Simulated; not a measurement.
# Mn2O2, PBE: a self-consistent calculation at fixed positions

Program: an electronic-structure code (development build), plane waves with its own PAW datasets. The cell is a known structure type with other elements put in, at an estimated volume. It was generated, and needn't be a real material.

## Input

Lengths are in Å, energies in eV and positions fractional. Keys for the starting density, mixing and convergence are left out.

```yaml
crystal:
  lattice:
    - [2.26679617, 2.26679617, 0.0]
    - [-2.26679617, 2.26679617, 0.0]
    - [0.0, 0.0, 4.53359234]
  atoms:
    - { symbol: Mn, position: [0.0, 0.0, 0.0], spin: 5.0 }
    - { symbol: Mn, position: [0.5, 0.5, 0.5], spin: -5.0 }
    - { symbol: O, position: [0.0, 0.0, 0.5] }
    - { symbol: O, position: [0.5, 0.5, 0.0] }
kpoints:
  mp_grid: { grid: [6, 6, 4], shift: [0.5, 0.5, 0.0] }
magnetization:
  spin_polarized: true
scf:
  occupations: { method: fermi_dirac, width: 0.012 }
hamiltonian:
  pseudopotentials: { kind: paw }
  xc: pbe
basis:
  ecutwfc: 420
```

## Result

- Free energy: -8932.4490 eV per cell, -2233.1123 eV per atom (its zero depends on the PAW datasets)
- Energy extrapolated to zero smearing: -8932.4490 eV per cell
- Valence electrons: 42
- k-points at the start of the run: 18
- Spin: collinear
- Total spin moment of the cell: about 0.0 μB

Electrons near each atom are the smooth valence density's integral over a sphere (radii in Å: Mn 1.40, O 0.95). The spheres may overlap, only waves up to 11 Å⁻¹ are summed, and the values aren't ionic charges. The spin moments are the program's own, from other spheres that don't overlap.

| Atom | Electrons | Spin moment, μB |
|---|---|---|
| Mn 1 | 14.03 | 4.19 |
| Mn 2 | 14.03 | -4.19 |
| O 3 | 5.63 | -0.09 |
| O 4 | 5.63 | 0.09 |

Long-wave Fourier components of the smooth valence density, as its integral over the cell times exp(-iG·r), in electrons:

| h k l | d, Å | Re | Im |
|---|---|---|---|
| 0 1 1 | 2.618 | 10.8 | 0.00 |
| 0 1 -1 | 2.618 | 10.8 | 0.00 |
| 1 0 1 | 2.618 | 10.8 | 0.00 |
| 1 0 -1 | 2.618 | 10.8 | 0.00 |
| 0 0 2 | 2.267 | 24.1 | 0.00 |
| 1 1 0 | 2.267 | 24.1 | 0.00 |
| 1 -1 0 | 2.267 | 24.1 | 0.00 |
| 0 2 0 | 1.603 | 15.8 | 0.00 |
| 1 1 2 | 1.603 | 15.8 | 0.00 |
| 1 1 -2 | 1.603 | 15.8 | 0.00 |
| 1 -1 2 | 1.603 | 15.8 | 0.00 |
| 1 -1 -2 | 1.603 | 15.8 | 0.00 |
| 2 0 0 | 1.603 | 15.8 | 0.00 |
| 0 1 3 | 1.367 | 6.30 | 0.00 |

This state isn't known to be the ground state.
